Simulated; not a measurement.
# VO2Li, a composed functional: a self-consistent calculation at fixed positions

Program: an electronic-structure code (development build), plane waves with its own PAW datasets. The cell is strained, with displaced atoms. It was generated, and needn't be a real material.

## Input

Lengths are in Å, energies in eV and positions fractional. Keys for the starting density, mixing and convergence are left out.

```yaml
crystal:
  lattice:
    - [2.884607, 0.099283, 0.022637]
    - [-1.356322, 2.431376, -0.062633]
    - [-1.374354, 0.674523, 4.883488]
  atoms:
    - { symbol: V, position: [0.497495, 0.517119, 0.500569], spin: 2.0 }
    - { symbol: O, position: [0.245103, 0.753599, 0.734029] }
    - { symbol: O, position: [0.765336, 0.243336, 0.272299] }
    - { symbol: Li, position: [0.002251, 0.02109, 0.00257] }
kpoints:
  mp_grid: { grid: [4, 4, 2], shift: [0, 0, 0] }
magnetization:
  spin_polarized: true
scf:
  occupations: { method: fermi_dirac, width: 0.0146 }
hamiltonian:
  pseudopotentials: { kind: paw }
  xc:
    exchange: pbe
    correlation: pbe
    exx: [{ coeff: 0.374, omega: 0.754 }, { coeff: 0.052 }]
basis:
  ecutwfc: 420
```

## Result

The hybrid ran on the mesh above. Its free energy and density were then corrected to a 7×7×4 mesh, by adding the change that a PBE run showed between the two meshes.

- Free energy: -4254.6910 eV per cell, -1063.6728 eV per atom (its zero depends on the PAW datasets)
- Valence electrons: 28
- k-points at the start of the run: 20
- Spin: collinear
- Total spin moment of the cell: about 2.1 μB

Electrons near each atom are the smooth valence density's integral over a sphere (radii in Å: V 1.40, O 0.95, Li 1.40). The spheres may overlap, only waves up to 11 Å⁻¹ are summed, and the values aren't ionic charges. The spin moments are the program's own, from other spheres that don't overlap.

| Atom | Electrons | Spin moment, μB |
|---|---|---|
| V 1 | 13.02 | 1.47 |
| O 2 | 5.82 | 0.03 |
| O 3 | 5.83 | 0.03 |
| Li 4 | 3.39 | 0.00 |

Long-wave Fourier components of the smooth valence density, as its integral over the cell times exp(-iG·r), in electrons:

| h k l | d, Å | Re | Im |
|---|---|---|---|
| 0 0 1 | 4.908 | -9.55 | 0.03 |
| 1 0 0 | 2.527 | -4.97 | -0.15 |
| 0 1 0 | 2.458 | -5.05 | 0.53 |
| 0 0 2 | 2.454 | 1.27 | 0.20 |
| 1 0 -1 | 2.429 | 0.95 | 0.24 |
| 1 -1 -1 | 2.371 | -4.96 | -0.65 |
| 1 -1 0 | 2.321 | 0.98 | 1.34 |
| 0 1 1 | 2.316 | 0.96 | -0.92 |
| 1 0 1 | 2.100 | 14.0 | -0.31 |
| 0 1 -1 | 2.095 | 14.0 | -0.61 |
| 1 -1 -2 | 1.988 | 13.1 | 0.95 |
| 1 0 -2 | 1.941 | -3.07 | -0.10 |
| 1 -1 1 | 1.902 | -2.75 | -0.59 |
| 0 1 2 | 1.856 | -2.68 | 0.34 |

This state isn't known to be the ground state.
